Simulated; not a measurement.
# I4Tl2Ag2, r2SCAN: a self-consistent calculation at fixed positions

Program: an electronic-structure code (development build), plane waves with its own PAW datasets. The cell is a known structure type with other elements put in, at an estimated volume, with no exact symmetry. It was generated, and needn't be a real material.

## Input

Lengths are in Å, energies in eV and positions fractional. Keys for the starting density, mixing and convergence are left out.

```yaml
crystal:
  lattice:
    - [-4.17436099, 4.14444678, 3.83496155]
    - [4.13181375, -4.14304905, 3.78711487]
    - [4.25947329, 4.22816136, -3.83343992]
  atoms:
    - { symbol: I, position: [0.720583, 0.202803, 0.899969] }
    - { symbol: I, position: [0.178019, 0.309783, 0.508071] }
    - { symbol: I, position: [0.314977, 0.830946, 0.135018] }
    - { symbol: I, position: [0.805237, 0.680724, 0.47076] }
    - { symbol: Tl, position: [0.266438, 0.277937, 0.013543] }
    - { symbol: Tl, position: [0.756287, 0.747992, 0.990699] }
    - { symbol: Ag, position: [0.238091, 0.721734, 0.501199] }
    - { symbol: Ag, position: [0.780437, 0.262294, 0.520106] }
kpoints:
  mp_grid: { grid: [3, 3, 3], shift: [0.0, 0.0, 0.5] }
magnetization:
  spin_polarized: false
scf:
  occupations: { method: fermi_dirac, width: 0.0922 }
  lower_state_search: "off"
hamiltonian:
  pseudopotentials: { kind: paw }
  xc: r2scan
basis:
  ecutwfc: 500
```

## Result

- Free energy: -68241.1381 eV per cell, -8530.1423 eV per atom (its zero depends on the PAW datasets)
- Energy extrapolated to zero smearing: -68241.1381 eV per cell
- Valence electrons: 132
- k-points at the start of the run: 14
- Spin: not polarised

Electrons near each atom are the smooth valence density's integral over a sphere (radii in Å: I 1.40, Tl 1.40, Ag 1.40). The spheres may overlap, only waves up to 11 Å⁻¹ are summed, and the values aren't ionic charges.

| Atom | Electrons |
|---|---|
| I 1 | 15.09 |
| I 2 | 15.14 |
| I 3 | 15.09 |
| I 4 | 15.10 |
| Tl 5 | 11.15 |
| Tl 6 | 11.14 |
| Ag 7 | 17.91 |
| Ag 8 | 17.94 |

Long-wave Fourier components of the smooth valence density, as its integral over the cell times exp(-iG·r), in electrons:

| h k l | d, Å | Re | Im |
|---|---|---|---|
| 0 0 1 | 5.987 | -19.8 | -2.34 |
| 1 -1 0 | 5.867 | -21.1 | 4.48 |
| 1 0 -1 | 5.673 | -3.54 | 0.08 |
| 1 0 0 | 5.637 | 6.58 | 1.35 |
| 0 1 -1 | 5.634 | 0.47 | -0.06 |
| 0 1 0 | 5.610 | -6.32 | -1.58 |
| 1 -1 -1 | 4.195 | 16.1 | -1.94 |
| 1 -1 1 | 4.186 | 7.87 | -4.72 |
| 1 1 -1 | 3.811 | 2.72 | -1.55 |
| 1 0 -2 | 3.401 | 35.9 | 1.12 |
| 0 1 -2 | 3.390 | -22.8 | -1.91 |
| 1 0 1 | 3.378 | -31.6 | 4.24 |
| 0 1 1 | 3.374 | 33.3 | -3.11 |
| 2 -1 -1 | 3.357 | -29.3 | -0.39 |

This state isn't known to be the ground state.
